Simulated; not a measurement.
# YOs2Si2, PBE: a self-consistent calculation at fixed positions

Program: an electronic-structure code (development build), plane waves with its own PAW datasets. The cell is strained, with displaced atoms. It was generated, and needn't be a real material.

## Input

Lengths are in Å, energies in eV and positions fractional. Keys for the starting density, mixing and convergence are left out.

```yaml
crystal:
  lattice:
    - [-0.002685, 4.206614, -0.018604]
    - [4.257571, -0.002685, -0.042854]
    - [2.177654, 2.123762, -5.04749]
  atoms:
    - { symbol: "Y", position: [0.008629, 0.011525, 0.005819] }
    - { symbol: Os, position: [0.754488, 0.246163, 0.507283] }
    - { symbol: Os, position: [0.224066, 0.744669, 0.523797] }
    - { symbol: Si, position: [0.352735, 0.381167, 0.25054] }
    - { symbol: Si, position: [0.617967, 0.637997, 0.76406] }
kpoints:
  mp_grid: { grid: [5, 5, 4], shift: [0.0, 0.5, 0.5] }
magnetization:
  spin_polarized: false
scf:
  occupations: { method: fermi_dirac }
  lower_state_search: "off"
hamiltonian:
  pseudopotentials: { kind: paw }
  xc: pbe
basis:
  ecutwfc: 420
```

## Result

- Free energy: -27892.4569 eV per cell, -5578.4914 eV per atom (its zero depends on the PAW datasets)
- Energy extrapolated to zero smearing: -27892.3972 eV per cell
- Valence electrons: 51
- k-points at the start of the run: 50
- Spin: not polarised

Electrons near each atom are the smooth valence density's integral over a sphere (radii in Å: Y 1.40, Os 1.40, Si 1.40). The spheres may overlap, only waves up to 11 Å⁻¹ are summed, and the values aren't ionic charges.

| Atom | Electrons |
|---|---|
| Y 1 | 8.79 |
| Os 2 | 14.94 |
| Os 3 | 14.93 |
| Si 4 | 3.81 |
| Si 5 | 3.93 |

Long-wave Fourier components of the smooth valence density, as its integral over the cell times exp(-iG·r), in electrons:

| h k l | d, Å | Re | Im |
|---|---|---|---|
| 0 0 1 | 5.016 | -17.5 | 2.23 |
| 0 1 1 | 3.947 | 2.81 | -0.37 |
| 1 0 1 | 3.892 | 2.84 | -0.73 |
| 0 1 0 | 3.891 | 4.01 | -0.34 |
| 1 0 0 | 3.867 | 6.39 | -0.45 |
| 1 -1 0 | 2.994 | -10.7 | -0.25 |
| 1 1 1 | 2.990 | -10.9 | -0.86 |
| 0 1 2 | 2.656 | 6.88 | -1.05 |
| 1 0 2 | 2.629 | 5.08 | -0.54 |
| 1 0 -1 | 2.607 | 3.02 | -0.32 |
| 0 1 -1 | 2.604 | 6.13 | -0.06 |
| 1 1 2 | 2.592 | 19.7 | -2.38 |
| 1 -1 -1 | 2.580 | 19.2 | 2.26 |
| 1 -1 1 | 2.562 | 19.3 | -0.98 |

This state isn't known to be the ground state.
